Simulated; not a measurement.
# Ca2CuF3, PBE +U with spin-orbit coupling: a self-consistent calculation at fixed positions

Program: an electronic-structure code (development build), plane waves with its own PAW datasets. The cell is a known structure type with other elements put in, then strained and with its atoms displaced. It was generated, and needn't be a real material.

## Input

Lengths are in Å, energies in eV and positions fractional. Keys for the starting density, mixing and convergence are left out.

```yaml
crystal:
  lattice:
    - [-0.020395, 0.016026, 3.401397]
    - [-0.011647, -3.839964, -0.018584]
    - [6.262574, 1.930829, -1.729703]
  atoms:
    - { symbol: Ca, position: [0.621488, 0.155486, 0.283983] }
    - { symbol: Ca, position: [0.365746, 0.838126, 0.689406] }
    - { symbol: Cu, position: [0.002066, 0.540301, 0.002247], spin: 1, spin_axis: [0.92397, 0.28487, -0.2552] }
    - { symbol: F, position: [0.817409, 0.308651, 0.683397] }
    - { symbol: F, position: [0.19377, 0.644008, 0.317472] }
    - { symbol: F, position: [0.997712, 0.997256, 0.016392] }
kpoints:
  mp_grid: { grid: [6, 5, 3], shift: [0.0, 0.0, 0.5] }
magnetization:
  noncollinear: true
  spin_orbit: true
scf:
  occupations: { method: cold, width: 0.1442 }
hamiltonian:
  pseudopotentials: { kind: paw_fr }
  xc: pbe
  hubbard:
    projectors: all-electron-ortho-atomic
    sites: [{ species: Cu, l: d, u_eff: 3.86 }]
basis:
  ecutwfc: 420
```

## Result

- Free energy: -12686.4170 eV per cell, -2114.4028 eV per atom (its zero depends on the PAW datasets)
- Energy extrapolated to zero smearing: -12686.4179 eV per cell
- Valence electrons: 60
- k-points at the start of the run: 90
- Spin: spinor wavefunctions, with every site's spin moment under 0.01 μB

Electrons near each atom are the smooth valence density's integral over a sphere (radii in Å: Ca 1.40, Cu 1.40, F 0.96). The spheres may overlap, only waves up to 11 Å⁻¹ are summed, and the values aren't ionic charges.

| Atom | Electrons |
|---|---|
| Ca 1 | 8.57 |
| Ca 2 | 8.54 |
| Cu 3 | 19.46 |
| F 4 | 6.72 |
| F 5 | 6.74 |
| F 6 | 6.83 |

Eigenvalues of the Hubbard occupation matrices (spin and orbital together):

- Cu 3 3d: 0.95 0.95 0.99 0.99 0.99 0.99 0.99 0.99 0.99 0.99

Long-wave Fourier components of the smooth valence density, as its integral over the cell times exp(-iG·r), in electrons:

| h k l | d, Å | Re | Im |
|---|---|---|---|
| 0 0 1 | 6.246 | 14.1 | -1.31 |
| 0 1 -1 | 3.677 | -8.19 | 2.84 |
| 0 1 0 | 3.664 | -8.27 | 3.34 |
| 1 0 -1 | 3.292 | 22.6 | 0.64 |
| 1 0 0 | 3.272 | 16.5 | -0.58 |
| 0 0 2 | 3.123 | 3.53 | -3.16 |
| 0 1 -2 | 2.832 | -8.36 | 7.44 |
| 0 1 1 | 2.814 | -8.36 | 3.76 |
| 1 0 -2 | 2.650 | 18.8 | 0.36 |
| 1 0 1 | 2.619 | 17.4 | 0.65 |
| 1 -1 0 | 2.558 | -27.3 | -1.60 |
| 1 1 -1 | 2.534 | -27.2 | 3.11 |
| 1 -1 -1 | 2.372 | -0.85 | -3.53 |
| 1 -1 1 | 2.363 | -2.09 | -4.17 |

This state isn't known to be the ground state.
